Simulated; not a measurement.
# UBa2P2O10, LDA: a self-consistent calculation at fixed positions

Program: an electronic-structure code (development build), plane waves with its own PAW datasets. The cell matches entry 4340349 of the Crystallography Open Database, at 1.016 times its volume per atom.

## Input

Lengths are in Å, energies in eV and positions fractional. Keys for the starting density, mixing and convergence are left out.

```yaml
crystal:
  lattice:
    - [6.33414925, 2.70792168, 0.0]
    - [6.33414925, -2.70792168, 0.0]
    - [1.52716228, 0.0, -6.82039397]
  atoms:
    - { symbol: U, position: [0.5, 0.5, 0.5] }
    - { symbol: Ba, position: [0.16341, 0.16341, 0.79206] }
    - { symbol: Ba, position: [0.83659, 0.83659, 0.20794] }
    - { symbol: P, position: [0.14723, 0.14723, 0.2803] }
    - { symbol: P, position: [0.85277, 0.85277, 0.7197] }
    - { symbol: O, position: [0.4687, 0.4687, 0.2614] }
    - { symbol: O, position: [0.5313, 0.5313, 0.7386] }
    - { symbol: O, position: [0.3696, 0.9152, 0.4158] }
    - { symbol: O, position: [0.0848, 0.6304, 0.5842] }
    - { symbol: O, position: [0.6304, 0.0848, 0.5842] }
    - { symbol: O, position: [0.9152, 0.3696, 0.4158] }
    - { symbol: O, position: [0.2525, 0.2525, 0.1305] }
    - { symbol: O, position: [0.7475, 0.7475, 0.8695] }
    - { symbol: O, position: [0.0511, 0.0511, 0.1794] }
    - { symbol: O, position: [0.9489, 0.9489, 0.8206] }
kpoints:
  mp_grid: { grid: [4, 4, 3], shift: [0.5, 0.5, 0.5] }
magnetization:
  spin_polarized: false
scf:
  occupations: { method: fermi_dirac }
  lower_state_search: "off"
hamiltonian:
  pseudopotentials: { kind: paw }
  xc: lda
basis:
  ecutwfc: 420
```

## Result

- Free energy: -32295.5068 eV per cell, -2153.0338 eV per atom (its zero depends on the PAW datasets)
- Energy extrapolated to zero smearing: -32295.5067 eV per cell
- Valence electrons: 104
- k-points at the start of the run: 16
- Spin: not polarised

Electrons near each atom are the smooth valence density's integral over a sphere (radii in Å: U 1.40, Ba 1.40, P 1.39, O 0.95). The spheres may overlap, only waves up to 11 Å⁻¹ are summed, and the values aren't ionic charges.

| Atom | Electrons |
|---|---|
| U 1 | 12.05 |
| Ba 2 | 7.30 |
| Ba 3 | 7.30 |
| P 4 | 9.99 |
| P 5 | 9.99 |
| O 6 | 5.79 |
| O 7 | 5.79 |
| O 8 | 5.89 |
| O 9 | 5.89 |
| O 10 | 5.89 |
| O 11 | 5.89 |
| O 12 | 5.87 |
| O 13 | 5.87 |
| O 14 | 5.85 |
| O 15 | 5.85 |

Long-wave Fourier components of the smooth valence density, as the integral over the cell of the density times exp(-iG·r), in electrons:

| h k l | d, Å | Re | Im |
|---|---|---|---|
| 0 0 1 | 6.820 | -16.3 | 0.00 |
| 1 1 0 | 6.181 | 5.17 | 0.00 |
| 1 1 1 | 5.177 | -18.5 | 0.00 |
| 0 1 0 | 4.961 | 2.43 | 0.00 |
| 1 0 0 | 4.961 | 2.43 | 0.00 |
| 0 1 1 | 4.190 | 3.34 | 0.00 |
| 1 0 1 | 4.190 | 3.34 | 0.00 |
| 1 1 -1 | 4.151 | -2.05 | 0.00 |
| 0 1 -1 | 3.854 | 20.6 | 0.00 |
| 1 0 -1 | 3.854 | 20.6 | 0.00 |
| 0 0 2 | 3.410 | -11.3 | 0.00 |
| 1 1 2 | 3.307 | 11.9 | 0.00 |
| 1 2 0 | 3.279 | -22.0 | 0.00 |
| 2 1 0 | 3.279 | -22.0 | 0.00 |

This state isn't known to be the ground state.
